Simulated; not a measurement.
# Sr2MoFeO6, a composed functional: a self-consistent calculation at fixed positions

Program: an electronic-structure code (development build), plane waves with its own PAW datasets. The cell matches entry 1526639 of the Crystallography Open Database, at 1.037 times its volume per atom.

## Input

Lengths are in Å, energies in eV and positions fractional. Keys for the starting density, mixing and convergence are left out.

```yaml
crystal:
  lattice:
    - [0.0, 5.640894, 0.0]
    - [5.640894, 0.0, 0.0]
    - [2.820447, 2.820447, -4.00209]
  atoms:
    - { symbol: Sr, position: [0.75, 0.25, 0.5] }
    - { symbol: Sr, position: [0.25, 0.75, 0.5] }
    - { symbol: Mo, position: [0.5, 0.5, 0.0] }
    - { symbol: Fe, position: [0.0, 0.0, 0.0] }
    - { symbol: O, position: [0.235, 0.235, 0.53] }
    - { symbol: O, position: [0.765, 0.765, 0.47] }
    - { symbol: O, position: [0.248, 0.248, 0.0] }
    - { symbol: O, position: [0.248, 0.752, 0.0] }
    - { symbol: O, position: [0.752, 0.752, 0.0] }
    - { symbol: O, position: [0.752, 0.248, 0.0] }
kpoints:
  mp_grid: { grid: [2, 2, 3], shift: [0, 0, 0] }
magnetization:
  spin_polarized: false
scf:
  occupations: { method: gaussian, width: 0.0902 }
hamiltonian:
  pseudopotentials: { kind: paw }
  xc:
    exchange: hjs_pbesol
    correlation: pbesol
    exx: { coeff: 0.167, omega: 0.203 }
total_charge: 2
basis:
  ecutwfc: 420
```

## Result

The hybrid ran on the mesh above. Its free energy and density were then corrected to a 4×4×5 mesh, by adding the change that a PBEsol run showed between the two meshes.

- Free energy: -19768.6059 eV per cell, -1976.8606 eV per atom (its zero depends on the PAW datasets)
- Valence electrons: 84
- k-points at the start of the run: 6
- Spin: not polarised

Electrons near each atom are the smooth valence density's integral over a sphere (radii in Å: Sr 1.40, Mo 1.40, Fe 1.40, O 0.95). The spheres may overlap, only waves up to 11 Å⁻¹ are summed, and the values aren't ionic charges.

| Atom | Electrons |
|---|---|
| Sr 1 | 7.90 |
| Sr 2 | 7.90 |
| Mo 3 | 12.55 |
| Fe 4 | 16.35 |
| O 5 | 5.56 |
| O 6 | 5.56 |
| O 7 | 5.57 |
| O 8 | 5.58 |
| O 9 | 5.57 |
| O 10 | 5.58 |

Long-wave Fourier components of the smooth valence density, as its integral over the cell times exp(-iG·r), in electrons:

| h k l | d, Å | Re | Im |
|---|---|---|---|
| 0 1 0 | 4.611 | 4.44 | 0.00 |
| 1 0 0 | 4.611 | 4.44 | 0.00 |
| 0 1 1 | 4.611 | 4.44 | 0.00 |
| 1 0 1 | 4.611 | 4.44 | 0.00 |
| 0 0 1 | 4.002 | 20.3 | 0.00 |
| 1 1 1 | 3.989 | 20.0 | 0.00 |
| 1 -1 0 | 3.989 | 19.8 | 0.00 |
| 1 1 0 | 2.825 | 17.9 | 0.00 |
| 1 1 2 | 2.825 | 17.9 | 0.00 |
| 1 -1 1 | 2.825 | 17.9 | 0.00 |
| 1 -1 -1 | 2.825 | 17.9 | 0.00 |
| 0 2 1 | 2.820 | 17.7 | 0.00 |
| 2 0 1 | 2.820 | 17.7 | 0.00 |
| 0 1 -1 | 2.412 | 2.10 | 0.00 |

This state isn't known to be the ground state.
